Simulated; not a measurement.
# As6FeSn, LDA: a self-consistent calculation at fixed positions

Program: an electronic-structure code (development build), plane waves with its own PAW datasets. The cell is a known structure type with other elements put in, at an estimated volume. It was generated, and needn't be a real material.

## Input

Lengths are in Å, energies in eV and positions fractional. Keys for the starting density, mixing and convergence are left out.

```yaml
crystal:
  lattice:
    - [6.212208, 0.0, 0.0]
    - [-3.106104, 5.379937, 0.0]
    - [-3.106104, 1.793312, 5.525765]
  atoms:
    - { symbol: As, position: [0.421, 0.981, 0.249] }
    - { symbol: As, position: [0.019, 0.191, 0.249] }
    - { symbol: As, position: [0.809, 0.579, 0.249] }
    - { symbol: As, position: [0.579, 0.019, 0.751] }
    - { symbol: As, position: [0.981, 0.809, 0.751] }
    - { symbol: As, position: [0.191, 0.421, 0.751] }
    - { symbol: Fe, position: [0.5, 0.5, 0.5] }
    - { symbol: Sn, position: [0.0, 0.0, 0.0] }
kpoints:
  mp_grid: { grid: [4, 4, 3], shift: [0.5, 0.5, 0.5] }
magnetization:
  spin_polarized: false
scf:
  occupations: { method: cold, width: 0.0134 }
  lower_state_search: "off"
hamiltonian:
  pseudopotentials: { kind: paw }
  xc: lda
basis:
  ecutwfc: 420
```

## Result

- Free energy: -38931.1781 eV per cell, -4866.3973 eV per atom (its zero depends on the PAW datasets)
- Energy extrapolated to zero smearing: -38931.1781 eV per cell
- Valence electrons: 120
- k-points at the start of the run: 24
- Spin: not polarised

Electrons near each atom are the smooth valence density's integral over a sphere (radii in Å: As 1.40, Fe 1.40, Sn 1.40). The spheres may overlap, only waves up to 11 Å⁻¹ are summed, and the values aren't ionic charges.

| Atom | Electrons |
|---|---|
| As 1 | 13.86 |
| As 2 | 13.87 |
| As 3 | 13.86 |
| As 4 | 13.86 |
| As 5 | 13.87 |
| As 6 | 13.86 |
| Fe 7 | 15.09 |
| Sn 8 | 13.22 |

Long-wave Fourier components of the smooth valence density, as its integral over the cell times exp(-iG·r), in electrons:

| h k l | d, Å | Re | Im |
|---|---|---|---|
| 0 0 1 | 5.526 | -2.27 | 0.00 |
| 0 1 0 | 5.117 | 9.28 | 0.00 |
| 1 0 0 | 5.117 | 9.28 | 0.00 |
| 1 -1 -1 | 5.117 | 9.25 | 0.00 |
| 0 1 1 | 4.513 | 16.0 | 0.00 |
| 1 0 -1 | 4.513 | 16.0 | 0.00 |
| 1 -1 0 | 4.513 | 16.0 | 0.00 |
| 1 0 1 | 3.283 | 27.9 | 0.00 |
| 1 -1 -2 | 3.283 | 27.9 | 0.00 |
| 0 1 -1 | 3.283 | 27.9 | 0.00 |
| 1 1 0 | 3.106 | -7.16 | 0.00 |
| 1 -2 -1 | 3.106 | -7.15 | 0.00 |
| 2 -1 -1 | 3.106 | -7.17 | 0.00 |
| 0 1 2 | 2.822 | -12.4 | 0.00 |

This state isn't known to be the ground state.
